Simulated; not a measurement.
# Sn2LaNi2, r2SCAN: a self-consistent calculation at fixed positions

Program: an electronic-structure code (development build), plane waves with its own PAW datasets. The cell is strained, with displaced atoms. It was generated, and needn't be a real material.

## Input

Lengths are in Å, energies in eV and positions fractional. Keys for the starting density, mixing and convergence are left out.

```yaml
crystal:
  lattice:
    - [-0.008034, 4.484321, 0.012606]
    - [4.450378, -0.008034, 0.025192]
    - [2.1924, 2.223745, -5.080115]
  atoms:
    - { symbol: Sn, position: [0.369182, 0.41184, 0.220288] }
    - { symbol: Sn, position: [0.642706, 0.575462, 0.762371] }
    - { symbol: La, position: [0.982288, 0.973735, 0.047819] }
    - { symbol: Ni, position: [0.743168, 0.20861, 0.491754] }
    - { symbol: Ni, position: [0.246341, 0.713612, 0.513023] }
kpoints:
  mp_grid: { grid: [5, 5, 4], shift: [0.0, 0.5, 0.5] }
magnetization:
  spin_polarized: false
scf:
  occupations: { method: fermi_dirac, width: 0.0224 }
  lower_state_search: "off"
hamiltonian:
  pseudopotentials: { kind: paw }
  xc: r2scan
basis:
  ecutwfc: 500
```

## Result

- Free energy: -30033.4630 eV per cell, -6006.6926 eV per atom (its zero depends on the PAW datasets)
- Energy extrapolated to zero smearing: -30033.4612 eV per cell
- Valence electrons: 75
- k-points at the start of the run: 50
- Spin: not polarised

Electrons near each atom are the smooth valence density's integral over a sphere (radii in Å: Sn 1.40, La 1.40, Ni 1.38). The spheres may overlap, only waves up to 11 Å⁻¹ are summed, and the values aren't ionic charges.

| Atom | Electrons |
|---|---|
| Sn 1 | 12.70 |
| Sn 2 | 12.68 |
| La 3 | 8.20 |
| Ni 4 | 17.57 |
| Ni 5 | 17.61 |

Long-wave Fourier components of the smooth valence density, as the integral over the cell of the density times exp(-iG·r), in electrons:

| h k l | d, Å | Re | Im |
|---|---|---|---|
| 0 0 1 | 5.099 | -22.4 | -1.57 |
| 1 0 0 | 4.114 | -7.58 | 1.17 |
| 1 0 1 | 4.096 | -8.75 | -1.40 |
| 0 1 0 | 4.096 | -11.3 | 0.41 |
| 0 1 1 | 4.062 | -8.68 | -2.56 |
| 1 -1 0 | 3.164 | -7.10 | 4.44 |
| 1 1 1 | 3.153 | -5.68 | -6.40 |
| 1 0 -1 | 2.716 | 11.4 | 0.34 |
| 0 1 -1 | 2.716 | 9.72 | 1.73 |
| 1 0 2 | 2.701 | 5.49 | -1.09 |
| 1 1 0 | 2.696 | 30.8 | 7.97 |
| 1 -1 1 | 2.694 | 34.9 | -7.05 |
| 0 1 2 | 2.687 | 17.0 | 1.01 |
| 1 -1 -1 | 2.684 | 25.2 | -3.85 |

This state isn't known to be the ground state. Spin polarisation was switched off, and a magnetic state may lie much lower.
